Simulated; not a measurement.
# Al2Sb2Te4, PBE0: a self-consistent calculation at fixed positions

Program: an electronic-structure code (development build), plane waves with its own PAW datasets. The cell is a known structure type with other elements put in, at an estimated volume. It was generated, and needn't be a real material.

## Input

Lengths are in Å, energies in eV and positions fractional. Keys for the starting density, mixing and convergence are left out.

```yaml
crystal:
  lattice:
    - [-4.150419, 4.150419, 3.622274]
    - [4.150419, -4.150419, 3.622274]
    - [4.150419, 4.150419, -3.622274]
  atoms:
    - { symbol: Al, position: [0.25, 0.25, 0.0] }
    - { symbol: Al, position: [0.75, 0.75, 0.0] }
    - { symbol: Sb, position: [0.75, 0.25, 0.5] }
    - { symbol: Sb, position: [0.25, 0.75, 0.5] }
    - { symbol: Te, position: [0.68, 0.18, 0.86] }
    - { symbol: Te, position: [0.18, 0.32, 0.5] }
    - { symbol: Te, position: [0.32, 0.82, 0.14] }
    - { symbol: Te, position: [0.82, 0.68, 0.5] }
kpoints:
  mp_grid: { grid: [2, 2, 2], shift: [0, 0, 0] }
magnetization:
  spin_polarized: false
scf:
  occupations: { method: fermi_dirac, width: 0.0194 }
hamiltonian:
  pseudopotentials: { kind: paw }
  xc: pbe0
basis:
  ecutwfc: 420
```

## Result

The hybrid ran on the mesh above. Its free energy and density were then corrected to a 4×4×3 mesh, by adding the change that a PBE run showed between the two meshes.

- Free energy: -41983.0288 eV per cell, -5247.8786 eV per atom (its zero depends on the PAW datasets)
- Valence electrons: 100
- k-points at the start of the run: 4
- Spin: not polarised

Electrons near each atom are the smooth valence density's integral over a sphere (radii in Å: Al 1.40, Sb 1.40, Te 1.40). The spheres may overlap, only waves up to 11 Å⁻¹ are summed, and the values aren't ionic charges.

| Atom | Electrons |
|---|---|
| Al 1 | 1.53 |
| Al 2 | 1.53 |
| Sb 3 | 13.10 |
| Sb 4 | 13.10 |
| Te 5 | 14.10 |
| Te 6 | 14.10 |
| Te 7 | 14.10 |
| Te 8 | 14.10 |

Long-wave Fourier components of the smooth valence density, as its integral over the cell times exp(-iG·r), in electrons:

| h k l | d, Å | Re | Im |
|---|---|---|---|
| 0 0 1 | 5.870 | -31.4 | 0.00 |
| 1 -1 0 | 5.870 | -31.4 | 0.00 |
| 1 -1 1 | 4.150 | -5.90 | 0.00 |
| 1 -1 -1 | 4.150 | -5.90 | 0.00 |
| 1 1 -1 | 3.622 | 21.6 | 0.00 |
| 0 1 1 | 3.304 | 28.4 | 0.00 |
| 0 1 -2 | 3.304 | -28.4 | 0.00 |
| 1 0 1 | 3.304 | -28.4 | 0.00 |
| 1 0 -2 | 3.304 | 28.4 | 0.00 |
| 1 -2 0 | 3.304 | -28.4 | 0.00 |
| 1 -2 1 | 3.304 | 28.4 | 0.00 |
| 2 -1 0 | 3.304 | 28.4 | 0.00 |
| 2 -1 -1 | 3.304 | -28.4 | 0.00 |
| 0 2 -1 | 3.083 | 10.1 | 0.00 |

This state isn't known to be the ground state.
